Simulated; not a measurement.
# PtK2Br6, PBE: a self-consistent calculation at fixed positions

Program: an electronic-structure code (development build), plane waves with its own PAW datasets. The cell is disordered. It was generated, and needn't be a real material.

## Input

Lengths are in Å, energies in eV and positions fractional. Keys for the starting density, mixing and convergence are left out.

```yaml
crystal:
  lattice:
    - [5.706531, 1.36318, -0.364703]
    - [-0.846271, 7.390435, 0.060263]
    - [0.269963, -1.31296, 6.793529]
  atoms:
    - { symbol: Pt, position: [0.969164, 0.510059, 0.386226] }
    - { symbol: K, position: [0.340808, 0.110758, 0.608006] }
    - { symbol: K, position: [0.550888, 0.615806, 0.754994] }
    - { symbol: Br, position: [0.93414, 0.293409, 0.956044] }
    - { symbol: Br, position: [0.422299, 0.363555, 0.144206] }
    - { symbol: Br, position: [0.758481, 0.017997, 0.134773] }
    - { symbol: Br, position: [0.539904, 0.734685, 0.264357] }
    - { symbol: Br, position: [0.061109, 0.665013, 0.030314] }
    - { symbol: Br, position: [0.26668, 0.003058, 0.064678] }
kpoints:
  mp_grid: { grid: [3, 3, 3], shift: [0.0, 0.0, 0.0] }
magnetization:
  spin_polarized: false
scf:
  occupations: { method: fermi_dirac }
  lower_state_search: "off"
hamiltonian:
  pseudopotentials: { kind: paw }
  xc: pbe
total_charge: 1
basis:
  ecutwfc: 420
```

## Result

- Free energy: -32301.0446 eV per cell, -3589.0050 eV per atom (its zero depends on the PAW datasets)
- Energy extrapolated to zero smearing: -32300.8940 eV per cell
- Valence electrons: 77
- k-points at the start of the run: 14
- Spin: not polarised

Electrons near each atom are the smooth valence density's integral over a sphere (radii in Å: Pt 1.40, K 1.40, Br 1.40). The spheres may overlap, only waves up to 11 Å⁻¹ are summed, and the values aren't ionic charges.

| Atom | Electrons |
|---|---|
| Pt 1 | 16.48 |
| K 2 | 7.77 |
| K 3 | 7.78 |
| Br 4 | 5.92 |
| Br 5 | 5.87 |
| Br 6 | 5.86 |
| Br 7 | 5.90 |
| Br 8 | 5.89 |
| Br 9 | 5.92 |

Long-wave Fourier components of the smooth valence density, as its integral over the cell times exp(-iG·r), in electrons:

| h k l | d, Å | Re | Im |
|---|---|---|---|
| 0 1 0 | 7.267 | -13.5 | 1.28 |
| 0 0 1 | 6.798 | 5.94 | -14.9 |
| 1 0 0 | 5.830 | 4.15 | -1.79 |
| 0 1 -1 | 5.476 | 6.66 | -6.36 |
| 1 1 0 | 4.811 | -17.0 | -9.97 |
| 0 1 1 | 4.574 | 10.9 | 4.44 |
| 1 0 -1 | 4.530 | -5.47 | 9.13 |
| 1 0 1 | 4.328 | 1.29 | -9.55 |
| 1 -1 0 | 4.323 | -8.13 | -4.01 |
| 1 1 -1 | 4.253 | 7.55 | -3.50 |
| 1 -1 1 | 3.773 | 7.11 | 15.6 |
| 1 1 1 | 3.666 | 21.8 | 11.7 |
| 0 2 0 | 3.634 | 12.3 | -12.5 |
| 1 -1 -1 | 3.534 | 3.52 | -4.47 |

This state isn't known to be the ground state.
